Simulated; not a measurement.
# Ba2Sb4, r2SCAN: a self-consistent calculation at fixed positions

Program: an electronic-structure code (development build), plane waves with its own PAW datasets. The cell is a known structure type with other elements put in, at an estimated volume, with no exact symmetry. It was generated, and needn't be a real material.

## Input

Lengths are in Å, energies in eV and positions fractional. Keys for the starting density, mixing and convergence are left out.

```yaml
crystal:
  lattice:
    - [5.16554732, -0.15396758, 0.00984772]
    - [-0.12957804, 4.41057759, 0.07297343]
    - [-1.86747561, 0.21095361, 9.46451444]
  atoms:
    - { symbol: Ba, position: [0.455751, 0.210931, 0.291193] }
    - { symbol: Ba, position: [0.551579, 0.789792, 0.714499] }
    - { symbol: Sb, position: [0.858021, 0.260625, 0.048646] }
    - { symbol: Sb, position: [0.156666, 0.757256, 0.9864] }
    - { symbol: Sb, position: [0.024894, 0.255427, 0.582997] }
    - { symbol: Sb, position: [0.94518, 0.763121, 0.405088] }
kpoints:
  mp_grid: { grid: [4, 4, 2], shift: [0.5, 0.5, 0.5] }
magnetization:
  spin_polarized: false
scf:
  occupations: { method: fermi_dirac }
  lower_state_search: "off"
hamiltonian:
  pseudopotentials: { kind: paw }
  xc: r2scan
basis:
  ecutwfc: 500
```

## Result

- Free energy: -37930.0892 eV per cell, -6321.6815 eV per atom (its zero depends on the PAW datasets)
- Energy extrapolated to zero smearing: -37930.0680 eV per cell
- Valence electrons: 80
- k-points at the start of the run: 16
- Spin: not polarised

Electrons near each atom are the smooth valence density's integral over a sphere (radii in Å: Ba 1.40, Sb 1.40). The spheres may overlap, only waves up to 11 Å⁻¹ are summed, and the values aren't ionic charges.

| Atom | Electrons |
|---|---|
| Ba 1 | 7.39 |
| Ba 2 | 7.34 |
| Sb 3 | 13.13 |
| Sb 4 | 13.12 |
| Sb 5 | 13.21 |
| Sb 6 | 13.21 |

Long-wave Fourier components of the smooth valence density, as the integral over the cell of the density times exp(-iG·r), in electrons:

| h k l | d, Å | Re | Im |
|---|---|---|---|
| 0 0 1 | 9.464 | -0.52 | -3.88 |
| 1 0 0 | 5.065 | 25.5 | 1.81 |
| 1 0 -1 | 4.867 | -6.20 | -0.74 |
| 0 0 2 | 4.732 | 20.7 | -3.58 |
| 0 1 0 | 4.403 | 3.18 | -0.07 |
| 1 0 1 | 4.149 | 0.31 | -4.46 |
| 0 1 1 | 4.044 | -3.58 | 0.73 |
| 0 1 -1 | 3.942 | 0.97 | 1.53 |
| 1 0 -2 | 3.841 | 25.5 | 1.24 |
| 1 -1 0 | 3.411 | -10.3 | 0.65 |
| 1 -1 -1 | 3.379 | -4.43 | -1.55 |
| 0 1 2 | 3.278 | -22.5 | 1.70 |
| 1 1 0 | 3.241 | 6.93 | -1.62 |
| 0 1 -2 | 3.172 | 18.8 | -1.29 |

This state isn't known to be the ground state.
